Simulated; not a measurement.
# Se2La2, PBE: a self-consistent calculation at fixed positions

Program: an electronic-structure code (development build), plane waves with its own PAW datasets. The cell is strained, with displaced atoms. It was generated, and needn't be a real material.

## Input

Lengths are in Å, energies in eV and positions fractional. Keys for the starting density, mixing and convergence are left out.

```yaml
crystal:
  lattice:
    - [-5.968349, 2.982032, 3.004546]
    - [2.988676, 0.008025, 3.005523]
    - [2.988254, 2.981744, 0.008447]
  atoms:
    - { symbol: Se, position: [0.217556, 0.64497, 0.756927] }
    - { symbol: Se, position: [0.735691, 0.265972, 0.210351] }
    - { symbol: La, position: [0.011479, 0.010319, 0.996501] }
    - { symbol: La, position: [0.475462, 0.476773, 0.456096] }
kpoints:
  mp_grid: { grid: [3, 5, 5], shift: [0.0, 0.0, 0.5] }
magnetization:
  spin_polarized: false
scf:
  occupations: { method: gaussian, width: 0.0102 }
  lower_state_search: "off"
hamiltonian:
  pseudopotentials: { kind: paw }
  xc: pbe
basis:
  ecutwfc: 420
```

## Result

- Free energy: -23445.2219 eV per cell, -5861.3055 eV per atom (its zero depends on the PAW datasets)
- Energy extrapolated to zero smearing: -23445.2218 eV per cell
- Valence electrons: 54
- k-points at the start of the run: 38
- Spin: not polarised

Electrons near each atom are the smooth valence density's integral over a sphere (radii in Å: Se 1.40, La 1.40). The spheres may overlap, only waves up to 11 Å⁻¹ are summed, and the values aren't ionic charges.

| Atom | Electrons |
|---|---|
| Se 1 | 15.39 |
| Se 2 | 15.17 |
| La 3 | 8.39 |
| La 4 | 8.28 |

Long-wave Fourier components of the smooth valence density, as its integral over the cell times exp(-iG·r), in electrons:

| h k l | d, Å | Re | Im |
|---|---|---|---|
| 1 0 0 | 6.907 | 1.75 | -1.76 |
| 0 1 0 | 3.615 | -8.63 | -3.67 |
| 1 -1 -1 | 3.607 | 4.38 | 0.21 |
| 0 0 1 | 3.594 | 3.76 | -1.00 |
| 0 1 1 | 3.460 | -11.9 | -6.84 |
| 2 0 0 | 3.454 | -13.0 | -6.06 |
| 1 -1 0 | 3.448 | -12.4 | 2.99 |
| 1 0 -1 | 3.447 | -13.4 | -2.12 |
| 1 1 0 | 3.003 | 25.8 | 8.82 |
| 2 -1 -1 | 2.986 | 29.4 | -2.76 |
| 1 0 1 | 2.980 | 28.5 | 6.80 |
| 1 1 1 | 2.751 | -4.58 | -5.26 |
| 2 0 -1 | 2.744 | -5.27 | -1.66 |
| 2 -1 0 | 2.736 | 5.47 | -0.70 |

This state isn't known to be the ground state.
